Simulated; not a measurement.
# NiF6Pt, r2SCAN +U: a self-consistent calculation at fixed positions

Program: an electronic-structure code (development build), plane waves with its own PAW datasets. The cell matches entry 1536617 of the Crystallography Open Database, at 0.964 times its volume per atom.

## Input

Lengths are in Å, energies in eV and positions fractional. Keys for the starting density, mixing and convergence are left out.

```yaml
crystal:
  lattice:
    - [2.43537401, 1.40606541, 4.50519493]
    - [-2.43537401, 1.40606541, 4.50519493]
    - [0.0, -2.81213082, 4.50519493]
  atoms:
    - { symbol: Ni, position: [0.5, 0.5, 0.5], spin: 2.0 }
    - { symbol: F, position: [0.242, 0.627, 0.882] }
    - { symbol: F, position: [0.882, 0.242, 0.627] }
    - { symbol: F, position: [0.627, 0.882, 0.242] }
    - { symbol: F, position: [0.758, 0.373, 0.118] }
    - { symbol: F, position: [0.118, 0.758, 0.373] }
    - { symbol: F, position: [0.373, 0.118, 0.758] }
    - { symbol: Pt, position: [0.0, 0.0, 0.0] }
kpoints:
  mp_grid: { grid: [5, 5, 5], shift: [0.0, 0.0, 0.0] }
magnetization:
  spin_polarized: true
scf:
  occupations: { method: fermi_dirac }
  lower_state_search: "off"
hamiltonian:
  pseudopotentials: { kind: paw }
  xc: r2scan
  hubbard:
    projectors: all-electron-ortho-atomic
    sites: [{ species: Ni, l: d, u_eff: 3.4 }]
basis:
  ecutwfc: 500
```

## Result

- Free energy: -23236.9084 eV per cell, -2904.6136 eV per atom (its zero depends on the PAW datasets)
- Energy extrapolated to zero smearing: -23236.9084 eV per cell
- Valence electrons: 78
- k-points at the start of the run: 23
- Spin: collinear
- Total spin moment of the cell: about 2.0 μB

Electrons near each atom are the smooth valence density's integral over a sphere (radii in Å: Ni 1.38, F 0.96, Pt 1.40). The spheres may overlap, only waves up to 11 Å⁻¹ are summed, and the values aren't ionic charges. The spin moments are the program's own, from other spheres that don't overlap.

| Atom | Electrons | Spin moment, μB |
|---|---|---|
| Ni 1 | 17.99 | 1.74 |
| F 2 | 6.82 | 0.02 |
| F 3 | 6.82 | 0.02 |
| F 4 | 6.82 | 0.02 |
| F 5 | 6.82 | 0.02 |
| F 6 | 6.82 | 0.02 |
| F 7 | 6.82 | 0.02 |
| Pt 8 | 18.16 | 0.03 |

Eigenvalues of the Hubbard occupation matrices (spin up; spin down):

- Ni 1 3d: 0.99 0.99 1.00 1.00 1.00; 0.10 0.10 0.99 0.99 1.00

Long-wave Fourier components of the smooth valence density, as its integral over the cell times exp(-iG·r), in electrons:

| h k l | d, Å | Re | Im |
|---|---|---|---|
| 1 1 1 | 4.505 | -1.38 | 0.00 |
| 1 0 0 | 4.027 | -0.82 | 0.00 |
| 0 0 1 | 4.027 | -0.82 | 0.00 |
| 0 1 0 | 4.027 | -0.82 | 0.00 |
| 1 0 1 | 3.578 | 31.0 | 0.00 |
| 0 1 1 | 3.578 | 31.0 | 0.00 |
| 1 1 0 | 3.578 | 31.0 | 0.00 |
| 2 1 1 | 2.637 | 17.9 | 0.00 |
| 1 1 2 | 2.637 | 17.9 | 0.00 |
| 1 2 1 | 2.637 | 17.9 | 0.00 |
| 1 -1 0 | 2.435 | 7.03 | 0.00 |
| 0 1 -1 | 2.435 | 7.03 | 0.00 |
| 1 0 -1 | 2.435 | 7.03 | 0.00 |
| 1 2 2 | 2.276 | -4.44 | 0.00 |

This state isn't known to be the ground state.
